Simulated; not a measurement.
# B2Ag2Sr, r2SCAN: a self-consistent calculation at fixed positions

Program: an electronic-structure code (development build), plane waves with its own PAW datasets. The cell is a known structure type with other elements put in, at an estimated volume. It was generated, and needn't be a real material.

## Input

Lengths are in Å, energies in eV and positions fractional. Keys for the starting density, mixing and convergence are left out.

```yaml
crystal:
  lattice:
    - [0.0, 4.10498, 0.0]
    - [4.10498, 0.0, 0.0]
    - [2.05249, 2.05249, -4.910981]
  atoms:
    - { symbol: B, position: [0.389, 0.389, 0.222] }
    - { symbol: B, position: [0.611, 0.611, 0.778] }
    - { symbol: Ag, position: [0.75, 0.25, 0.5] }
    - { symbol: Ag, position: [0.25, 0.75, 0.5] }
    - { symbol: Sr, position: [0.0, 0.0, 0.0] }
kpoints:
  mp_grid: { grid: [5, 5, 4], shift: [0.5, 0.5, 0.0] }
magnetization:
  spin_polarized: false
scf:
  occupations: { method: cold, width: 0.2277 }
  lower_state_search: "off"
hamiltonian:
  pseudopotentials: { kind: paw }
  xc: r2scan
basis:
  ecutwfc: 500
```

## Result

- Free energy: -19073.7079 eV per cell, -3814.7416 eV per atom (its zero depends on the PAW datasets)
- Energy extrapolated to zero smearing: -19073.7021 eV per cell
- Valence electrons: 54
- k-points at the start of the run: 33
- Spin: not polarised

Electrons near each atom are the smooth valence density's integral over a sphere (radii in Å: B 1.15, Ag 1.40, Sr 1.40). The spheres may overlap, only waves up to 11 Å⁻¹ are summed, and the values aren't ionic charges.

| Atom | Electrons |
|---|---|
| B 1 | 2.40 |
| B 2 | 2.40 |
| Ag 3 | 18.23 |
| Ag 4 | 18.23 |
| Sr 5 | 8.11 |

Long-wave Fourier components of the smooth valence density, as its integral over the cell times exp(-iG·r), in electrons:

| h k l | d, Å | Re | Im |
|---|---|---|---|
| 0 0 1 | 4.911 | -24.3 | 0.00 |
| 0 1 0 | 3.788 | 3.08 | 0.00 |
| 0 1 1 | 3.788 | 3.08 | 0.00 |
| 1 0 0 | 3.788 | 3.08 | 0.00 |
| 1 0 1 | 3.788 | 3.08 | 0.00 |
| 1 1 1 | 2.903 | -17.7 | 0.00 |
| 1 -1 0 | 2.903 | -17.7 | 0.00 |
| 0 1 2 | 2.560 | 4.66 | 0.00 |
| 0 1 -1 | 2.560 | 4.65 | 0.00 |
| 1 0 2 | 2.560 | 4.66 | 0.00 |
| 1 0 -1 | 2.560 | 4.65 | 0.00 |
| 1 1 0 | 2.499 | 25.5 | 0.00 |
| 1 1 2 | 2.499 | 25.5 | 0.00 |
| 1 -1 1 | 2.499 | 25.5 | 0.00 |

This state isn't known to be the ground state.
